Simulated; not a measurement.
# F8Li2Pt2, a composed functional: a self-consistent calculation at fixed positions

Program: an electronic-structure code (development build), plane waves with its own PAW datasets. The cell is disordered. It was generated, and needn't be a real material.

## Input

Lengths are in Å, energies in eV and positions fractional. Keys for the starting density, mixing and convergence are left out.

```yaml
crystal:
  lattice:
    - [5.146605, -0.004568, 0.717967]
    - [0.916735, 5.512673, -0.224668]
    - [1.211779, -0.5099, 5.724674]
  atoms:
    - { symbol: F, position: [0.491687, 0.305286, 0.867801] }
    - { symbol: F, position: [0.329783, 0.897461, 0.256614] }
    - { symbol: F, position: [0.797733, 0.948239, 0.768342] }
    - { symbol: F, position: [0.097854, 0.316728, 0.167189] }
    - { symbol: Li, position: [0.070342, 0.235264, 0.571184] }
    - { symbol: Li, position: [0.648226, 0.642071, 0.550257] }
    - { symbol: F, position: [0.103119, 0.069233, 0.926488] }
    - { symbol: F, position: [0.150751, 0.634792, 0.234388] }
    - { symbol: F, position: [0.178424, 0.686247, 0.546071] }
    - { symbol: F, position: [0.311907, 0.776812, 0.955858] }
    - { symbol: Pt, position: [0.768622, 0.609239, 0.014005] }
    - { symbol: Pt, position: [0.690749, 0.116426, 0.307047] }
kpoints:
  mp_grid: { grid: [4, 4, 4], shift: [0.5, 0.5, 0.0] }
magnetization:
  spin_polarized: false
scf:
  occupations: { method: fermi_dirac }
  lower_state_search: "off"
hamiltonian:
  pseudopotentials: { kind: paw }
  xc: { exchange: b88, correlation: none }
basis:
  ecutwfc: 420
```

## Result

- Free energy: -31662.1796 eV per cell, -2638.5150 eV per atom (its zero depends on the PAW datasets)
- Energy extrapolated to zero smearing: -31661.8941 eV per cell
- Valence electrons: 98
- k-points at the start of the run: 32
- Spin: not polarised

Electrons near each atom are the smooth valence density's integral over a sphere (radii in Å: F 0.96, Li 1.40, Pt 1.40). The spheres may overlap, only waves up to 11 Å⁻¹ are summed, and the values aren't ionic charges.

| Atom | Electrons |
|---|---|
| F 1 | 6.50 |
| F 2 | 6.56 |
| F 3 | 6.52 |
| F 4 | 6.51 |
| Li 5 | 2.36 |
| Li 6 | 2.34 |
| F 7 | 6.50 |
| F 8 | 6.48 |
| F 9 | 6.52 |
| F 10 | 6.51 |
| Pt 11 | 16.32 |
| Pt 12 | 16.39 |

Long-wave Fourier components of the smooth valence density, as its integral over the cell times exp(-iG·r), in electrons:

| h k l | d, Å | Re | Im |
|---|---|---|---|
| 0 0 1 | 5.459 | 20.0 | -14.3 |
| 0 1 0 | 5.458 | 5.06 | 7.37 |
| 1 0 0 | 4.790 | 3.71 | 4.56 |
| 1 0 1 | 4.487 | 0.27 | 3.04 |
| 0 1 -1 | 4.198 | -3.44 | 5.08 |
| 1 1 0 | 4.019 | 4.58 | 4.25 |
| 0 1 1 | 3.592 | -9.68 | 2.31 |
| 1 1 1 | 3.572 | -6.60 | -13.8 |
| 1 -1 1 | 3.369 | 20.6 | 11.4 |
| 1 -1 0 | 3.290 | -10.9 | -0.19 |
| 1 0 -1 | 3.092 | 2.94 | 2.98 |
| 1 1 -1 | 2.981 | -6.07 | -18.5 |
| 1 0 2 | 2.853 | -2.43 | -12.9 |
| 0 0 2 | 2.730 | -1.96 | 7.84 |

This state isn't known to be the ground state.
